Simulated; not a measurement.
# Cu4Al4S8, r2SCAN: a self-consistent calculation at fixed positions

Program: an electronic-structure code (development build), plane waves with its own PAW datasets. The cell is a known structure type with other elements put in, then strained and with its atoms displaced. It was generated, and needn't be a real material.

## Input

Lengths are in Å, energies in eV and positions fractional. Keys for the starting density, mixing and convergence are left out.

```yaml
crystal:
  lattice:
    - [5.628249, 0.024765, -0.047392]
    - [0.01562, 3.498137, -0.02585]
    - [-0.114148, -0.098714, 13.55015]
  atoms:
    - { symbol: Cu, position: [0.751705, 0.747268, 0.172442] }
    - { symbol: Cu, position: [0.748837, 0.259136, 0.669423] }
    - { symbol: Cu, position: [0.249366, 0.761581, 0.325565] }
    - { symbol: Cu, position: [0.262495, 0.256404, 0.829167] }
    - { symbol: Al, position: [0.231847, 0.254828, 0.061587] }
    - { symbol: Al, position: [0.278703, 0.744965, 0.562354] }
    - { symbol: Al, position: [0.725726, 0.240904, 0.437546] }
    - { symbol: Al, position: [0.78374, 0.748464, 0.936503] }
    - { symbol: S, position: [0.621472, 0.244025, 0.095285] }
    - { symbol: S, position: [0.883516, 0.754493, 0.595166] }
    - { symbol: S, position: [0.122389, 0.247872, 0.402509] }
    - { symbol: S, position: [0.37293, 0.746353, 0.907833] }
    - { symbol: S, position: [0.129309, 0.74784, 0.175834] }
    - { symbol: S, position: [0.37304, 0.258006, 0.674006] }
    - { symbol: S, position: [0.629594, 0.74806, 0.323501] }
    - { symbol: S, position: [0.867459, 0.250514, 0.82437] }
kpoints:
  mp_grid: { grid: [3, 5, 2], shift: [0.5, 0.0, 0.0] }
magnetization:
  spin_polarized: false
scf:
  occupations: { method: methfessel_paxton, width: 0.1144 }
  lower_state_search: "off"
hamiltonian:
  pseudopotentials: { kind: paw }
  xc: r2scan
basis:
  ecutwfc: 500
```

## Result

- Free energy: -35940.2925 eV per cell, -2246.2683 eV per atom (its zero depends on the PAW datasets)
- Energy extrapolated to zero smearing: -35940.2931 eV per cell
- Valence electrons: 136
- k-points at the start of the run: 16
- Spin: not polarised

Electrons near each atom are the smooth valence density's integral over a sphere (radii in Å: Cu 1.40, Al 1.40, S 1.32). The spheres may overlap, only waves up to 11 Å⁻¹ are summed, and the values aren't ionic charges.

| Atom | Electrons |
|---|---|
| Cu 1 | 19.34 |
| Cu 2 | 19.33 |
| Cu 3 | 19.37 |
| Cu 4 | 19.26 |
| Al 5 | 2.08 |
| Al 6 | 2.07 |
| Al 7 | 2.04 |
| Al 8 | 2.01 |
| S 9 | 5.65 |
| S 10 | 5.63 |
| S 11 | 5.62 |
| S 12 | 5.66 |
| S 13 | 5.67 |
| S 14 | 5.65 |
| S 15 | 5.64 |
| S 16 | 5.58 |

Long-wave Fourier components of the smooth valence density, as the integral over the cell of the density times exp(-iG·r), in electrons:

| h k l | d, Å | Re | Im |
|---|---|---|---|
| 0 0 1 | 13.548 | 0.14 | -0.55 |
| 0 0 2 | 6.774 | -38.5 | -0.51 |
| 1 0 0 | 5.628 | -1.16 | -0.10 |
| 1 0 -1 | 5.228 | -4.85 | 0.77 |
| 1 0 1 | 5.166 | -5.14 | -2.06 |
| 0 0 3 | 4.516 | 0.35 | 2.38 |
| 1 0 -2 | 4.365 | -51.8 | 1.14 |
| 1 0 2 | 4.293 | 52.8 | -0.55 |
| 1 0 -3 | 3.551 | -6.44 | -0.41 |
| 0 1 0 | 3.498 | -0.75 | -0.02 |
| 1 0 3 | 3.494 | -5.49 | 0.13 |
| 0 1 -1 | 3.399 | -57.7 | 2.59 |
| 0 0 4 | 3.387 | -37.1 | -0.54 |
| 0 1 1 | 3.375 | 56.4 | -1.92 |

This state isn't known to be the ground state.
